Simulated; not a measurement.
# Ti2O6Y2, LDA: a self-consistent calculation at fixed positions

Program: an electronic-structure code (development build), plane waves with its own PAW datasets. The cell is a known structure type with other elements put in, at an estimated volume. It was generated, and needn't be a real material.

## Input

Lengths are in Å, energies in eV and positions fractional. Keys for the starting density, mixing and convergence are left out.

```yaml
crystal:
  lattice:
    - [0.0, 4.01911633, 4.01911633]
    - [4.01911633, 0.0, 4.01911633]
    - [4.01911633, 4.01911633, 0.0]
  atoms:
    - { symbol: Ti, position: [0.0, 0.0, 0.0], spin: 1.0 }
    - { symbol: Ti, position: [0.5, 0.5, 0.5], spin: 1.0 }
    - { symbol: O, position: [0.75, 0.25, 0.25] }
    - { symbol: O, position: [0.25, 0.75, 0.75] }
    - { symbol: O, position: [0.25, 0.75, 0.25] }
    - { symbol: O, position: [0.75, 0.25, 0.75] }
    - { symbol: O, position: [0.25, 0.25, 0.75] }
    - { symbol: O, position: [0.75, 0.75, 0.25] }
    - { symbol: "Y", position: [0.25, 0.25, 0.25] }
    - { symbol: "Y", position: [0.75, 0.75, 0.75] }
kpoints:
  mp_grid: { grid: [4, 4, 4], shift: [0.0, 0.0, 0.0] }
magnetization:
  spin_polarized: true
scf:
  occupations: { method: fermi_dirac, width: 0.0803 }
hamiltonian:
  pseudopotentials: { kind: paw }
  xc: lda
basis:
  ecutwfc: 420
```

## Result

- Free energy: -15737.8006 eV per cell, -1573.7801 eV per atom (its zero depends on the PAW datasets)
- Energy extrapolated to zero smearing: -15737.7447 eV per cell
- Valence electrons: 82
- k-points at the start of the run: 8
- Spin: collinear, with every site's spin moment under 0.01 μB

Electrons near each atom are the smooth valence density's integral over a sphere (radii in Å: Ti 1.40, O 0.95, Y 1.40). The spheres may overlap, only waves up to 11 Å⁻¹ are summed, and the values aren't ionic charges.

| Atom | Electrons |
|---|---|
| Ti 1 | 11.78 |
| Ti 2 | 11.78 |
| O 3 | 5.63 |
| O 4 | 5.63 |
| O 5 | 5.63 |
| O 6 | 5.63 |
| O 7 | 5.63 |
| O 8 | 5.63 |
| Y 9 | 8.57 |
| Y 10 | 8.57 |

Long-wave Fourier components of the smooth valence density, as the integral over the cell of the density times exp(-iG·r), in electrons:

| h k l | d, Å | Re | Im |
|---|---|---|---|
| 0 1 1 | 4.019 | 14.3 | 0.00 |
| 1 0 1 | 4.019 | 14.3 | 0.00 |
| 1 1 0 | 4.019 | 14.3 | 0.00 |
| 0 1 -1 | 2.842 | 14.9 | 0.00 |
| 1 0 -1 | 2.842 | 14.9 | 0.00 |
| 1 1 2 | 2.842 | 14.9 | 0.00 |
| 1 2 1 | 2.842 | 14.9 | 0.00 |
| 1 -1 0 | 2.842 | 14.9 | 0.00 |
| 2 1 1 | 2.842 | 14.9 | 0.00 |
| 0 0 2 | 2.320 | -17.6 | 0.00 |
| 0 2 0 | 2.320 | -17.6 | 0.00 |
| 2 0 0 | 2.320 | -17.6 | 0.00 |
| 2 2 2 | 2.320 | -17.6 | 0.00 |
| 0 2 2 | 2.010 | 33.4 | 0.00 |

This state isn't known to be the ground state.
